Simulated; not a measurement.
# Hf2Ni4S8, r2SCAN: a self-consistent calculation at fixed positions

Program: an electronic-structure code (development build), plane waves with its own PAW datasets. The cell is a slab in vacuum. It was generated, and needn't be a real material.

## Input

Lengths are in Å, energies in eV and positions fractional. Keys for the starting density, mixing and convergence are left out.

```yaml
crystal:
  lattice:
    - [9.710991, 0.0, 0.0]
    - [-1.337053, -4.963123, 0.0]
    - [0.0, 0.0, 20.47077376]
  atoms:
    - { symbol: Hf, position: [0.247164, 0.493218, 0.43811322] }
    - { symbol: Hf, position: [0.743623, 0.00298, 0.55746941] }
    - { symbol: Ni, position: [0.025071, 0.884596, 0.43423247] }
    - { symbol: Ni, position: [0.486041, 0.119004, 0.44076853] }
    - { symbol: Ni, position: [0.987185, 0.62788, 0.55674054] }
    - { symbol: Ni, position: [0.512381, 0.389866, 0.55020583] }
    - { symbol: S, position: [0.139813, 0.000456, 0.53200172] }
    - { symbol: S, position: [0.128109, 0.362807, 0.57955495] }
    - { symbol: S, position: [0.355785, 0.625001, 0.58477388] }
    - { symbol: S, position: [0.356904, 0.975024, 0.52292785] }
    - { symbol: S, position: [0.864172, 0.498361, 0.46600323] }
    - { symbol: S, position: [0.865823, 0.142621, 0.41859808] }
    - { symbol: S, position: [0.636006, 0.883173, 0.41522612] }
    - { symbol: S, position: [0.636055, 0.484115, 0.46590066] }
kpoints:
  mp_grid: { grid: [2, 4, 1], shift: [0.5, 0.5, 0.0] }
magnetization:
  spin_polarized: false
scf:
  occupations: { method: fermi_dirac, width: 0.0196 }
  lower_state_search: "off"
hamiltonian:
  pseudopotentials: { kind: paw }
  xc: r2scan
efield:
  axis: 3
  dipole_correction: true
  amplitude: 0.026
basis:
  ecutwfc: 500
```

## Result

- Free energy: -62083.0085 eV per cell, -4434.5006 eV per atom (its zero depends on the PAW datasets)
- Energy extrapolated to zero smearing: -62083.0014 eV per cell
- Valence electrons: 172
- k-points at the start of the run: 4
- Spin: not polarised

Electrons near each atom are the smooth valence density's integral over a sphere (radii in Å: Hf 1.40, Ni 1.38, S 1.32). The spheres may overlap, only waves up to 11 Å⁻¹ are summed, and the values aren't ionic charges.

| Atom | Electrons |
|---|---|
| Hf 1 | 23.43 |
| Hf 2 | 23.42 |
| Ni 3 | 17.57 |
| Ni 4 | 18.04 |
| Ni 5 | 17.81 |
| Ni 6 | 17.79 |
| S 7 | 5.68 |
| S 8 | 5.47 |
| S 9 | 5.39 |
| S 10 | 5.67 |
| S 11 | 5.67 |
| S 12 | 5.48 |
| S 13 | 5.39 |
| S 14 | 5.70 |

Long-wave Fourier components of the smooth valence density, as its integral over the cell times exp(-iG·r), in electrons:

| h k l | d, Å | Re | Im |
|---|---|---|---|
| 0 0 1 | 20.471 | -158 | -3.11 |
| 0 0 2 | 10.235 | 120 | 4.91 |
| 1 0 0 | 9.377 | -0.15 | -1.80 |
| 1 0 1 | 8.525 | -8.49 | 1.34 |
| 1 0 -1 | 8.525 | 9.71 | 1.52 |
| 1 0 2 | 6.914 | 15.8 | -0.35 |
| 1 0 -2 | 6.914 | -19.5 | -0.51 |
| 0 0 3 | 6.824 | -68.3 | -4.58 |
| 1 0 3 | 5.517 | -21.2 | -0.81 |
| 1 0 -3 | 5.517 | 28.2 | -0.93 |
| 0 0 4 | 5.118 | 14.5 | 2.02 |
| 0 1 0 | 4.963 | 0.33 | -0.76 |
| 1 -1 0 | 4.951 | -1.50 | -0.54 |
| 0 1 1 | 4.823 | -1.18 | -2.76 |

This state isn't known to be the ground state.
